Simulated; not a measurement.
# NiBaSn2O5, PBEsol: a self-consistent calculation at fixed positions

Program: an electronic-structure code (development build), plane waves with its own PAW datasets. The cell is a known structure type with other elements put in, then strained and with its atoms displaced. It was generated, and needn't be a real material.

## Input

Lengths are in Å, energies in eV and positions fractional. Keys for the starting density, mixing and convergence are left out.

```yaml
crystal:
  lattice:
    - [0.03574, 6.054933, 0.028655]
    - [3.8254, 0.023311, 0.025376]
    - [1.892311, 3.010943, -5.247489]
  atoms:
    - { symbol: Ni, position: [0.51621, 0.497944, 0.978097] }
    - { symbol: Ba, position: [0.000548, 0.954777, 0.023226] }
    - { symbol: Sn, position: [0.6831, 0.207414, 0.622211] }
    - { symbol: Sn, position: [0.291692, 0.787145, 0.417309] }
    - { symbol: O, position: [0.086705, 0.333797, 0.350417] }
    - { symbol: O, position: [0.568578, 0.30776, 0.348988] }
    - { symbol: O, position: [0.943347, 0.665335, 0.639793] }
    - { symbol: O, position: [0.470042, 0.658039, 0.645995] }
    - { symbol: O, position: [0.492021, 0.983154, 0.999105] }
kpoints:
  mp_grid: { grid: [4, 5, 4], shift: [0.0, 0.5, 0.0] }
magnetization:
  spin_polarized: false
scf:
  occupations: { method: fermi_dirac }
  lower_state_search: "off"
hamiltonian:
  pseudopotentials: { kind: paw }
  xc: pbesol
basis:
  ecutwfc: 420
```

## Result

- Free energy: -26369.0161 eV per cell, -2929.8907 eV per atom (its zero depends on the PAW datasets)
- Energy extrapolated to zero smearing: -26368.9621 eV per cell
- Valence electrons: 86
- k-points at the start of the run: 42
- Spin: not polarised

Electrons near each atom are the smooth valence density's integral over a sphere (radii in Å: Ni 1.38, Ba 1.40, Sn 1.40, O 0.95). The spheres may overlap, only waves up to 11 Å⁻¹ are summed, and the values aren't ionic charges.

| Atom | Electrons |
|---|---|
| Ni 1 | 17.98 |
| Ba 2 | 7.33 |
| Sn 3 | 12.56 |
| Sn 4 | 12.56 |
| O 5 | 5.56 |
| O 6 | 5.58 |
| O 7 | 5.68 |
| O 8 | 5.64 |
| O 9 | 5.76 |

Long-wave Fourier components of the smooth valence density, as its integral over the cell times exp(-iG·r), in electrons:

| h k l | d, Å | Re | Im |
|---|---|---|---|
| 0 0 1 | 5.274 | -3.08 | 3.15 |
| 1 0 0 | 5.274 | -23.0 | 1.12 |
| 1 0 1 | 5.228 | -22.8 | -1.88 |
| 0 1 0 | 3.612 | -10.4 | 1.18 |
| 0 1 1 | 3.580 | -6.25 | -2.46 |
| 1 1 1 | 3.251 | -1.77 | 0.91 |
| 1 -1 0 | 3.216 | -3.28 | -3.76 |
| 1 0 -1 | 3.054 | 0.05 | 6.13 |
| 1 0 2 | 3.027 | 0.03 | -6.01 |
| 2 0 1 | 3.027 | 20.3 | 2.97 |
| 1 1 0 | 2.789 | 23.2 | 0.77 |
| 1 -1 1 | 2.754 | 24.0 | -0.37 |
| 1 1 2 | 2.747 | 21.8 | -0.35 |
| 1 -1 -1 | 2.738 | 21.7 | -2.02 |

This state isn't known to be the ground state.
